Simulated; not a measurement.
# Be4Hg2Si, a composed functional: a self-consistent calculation at fixed positions

Program: an electronic-structure code (development build), plane waves with its own PAW datasets. The cell is a crystal's, with a point defect. It was generated, and needn't be a real material.

## Input

Lengths are in Å, energies in eV and positions fractional. Keys for the starting density, mixing and convergence are left out.

```yaml
crystal:
  lattice:
    - [0.088072, 3.637112, 3.749814]
    - [3.727658, 0.03392, 3.803966]
    - [3.74175, 3.705356, 0.019828]
  atoms:
    - { symbol: Be, position: [0.617531, 0.622839, 0.616954] }
    - { symbol: Be, position: [0.131517, 0.629138, 0.621442] }
    - { symbol: Be, position: [0.628917, 0.62276, 0.128463] }
    - { symbol: Be, position: [0.611123, 0.116213, 0.646588] }
    - { symbol: Hg, position: [0.001932, 0.985134, 0.014662] }
    - { symbol: Hg, position: [0.258467, 0.252106, 0.252695] }
    - { symbol: Si, position: [0.461993, 0.829992, 0.823068] }
kpoints:
  mp_grid: { grid: [4, 4, 4], shift: [0.5, 0.0, 0.0] }
magnetization:
  spin_polarized: false
scf:
  occupations: { method: fermi_dirac }
  lower_state_search: "off"
hamiltonian:
  pseudopotentials: { kind: paw }
  xc:
    exchange: { pbe: { weight: 1.0, kappa: 1.165, mu: 0.116 } }
    correlation: pbesol
basis:
  ecutwfc: 420
```

## Result

- Free energy: -28283.9743 eV per cell, -4040.5678 eV per atom (its zero depends on the PAW datasets)
- Energy extrapolated to zero smearing: -28283.9417 eV per cell
- Valence electrons: 52
- k-points at the start of the run: 32
- Spin: not polarised

Electrons near each atom are the smooth valence density's integral over a sphere (radii in Å: Be 1.31, Hg 1.40, Si 1.40). The spheres may overlap, only waves up to 11 Å⁻¹ are summed, and the values aren't ionic charges.

| Atom | Electrons |
|---|---|
| Be 1 | 2.38 |
| Be 2 | 1.38 |
| Be 3 | 2.04 |
| Be 4 | 2.15 |
| Hg 5 | 18.96 |
| Hg 6 | 18.57 |
| Si 7 | 5.70 |

Long-wave Fourier components of the smooth valence density, as its integral over the cell times exp(-iG·r), in electrons:

| h k l | d, Å | Re | Im |
|---|---|---|---|
| 1 1 1 | 4.331 | 17.1 | 12.6 |
| 0 0 1 | 4.301 | 14.9 | -13.4 |
| 0 1 0 | 4.276 | 15.0 | -10.6 |
| 1 0 0 | 4.194 | 10.6 | -14.8 |
| 1 1 0 | 3.766 | -0.66 | 0.12 |
| 0 1 1 | 3.689 | -1.08 | 2.06 |
| 1 0 1 | 3.653 | -0.47 | -2.44 |
| 1 2 1 | 2.662 | 22.9 | 0.02 |
| 0 1 -1 | 2.635 | 22.8 | 1.92 |
| 1 1 2 | 2.633 | 22.7 | -1.99 |
| 2 1 1 | 2.610 | 21.2 | -1.18 |
| 1 0 -1 | 2.609 | 21.6 | 1.37 |
| 1 -1 0 | 2.560 | 21.1 | -0.81 |
| 1 2 0 | 2.273 | 10.3 | 11.0 |

This state isn't known to be the ground state.
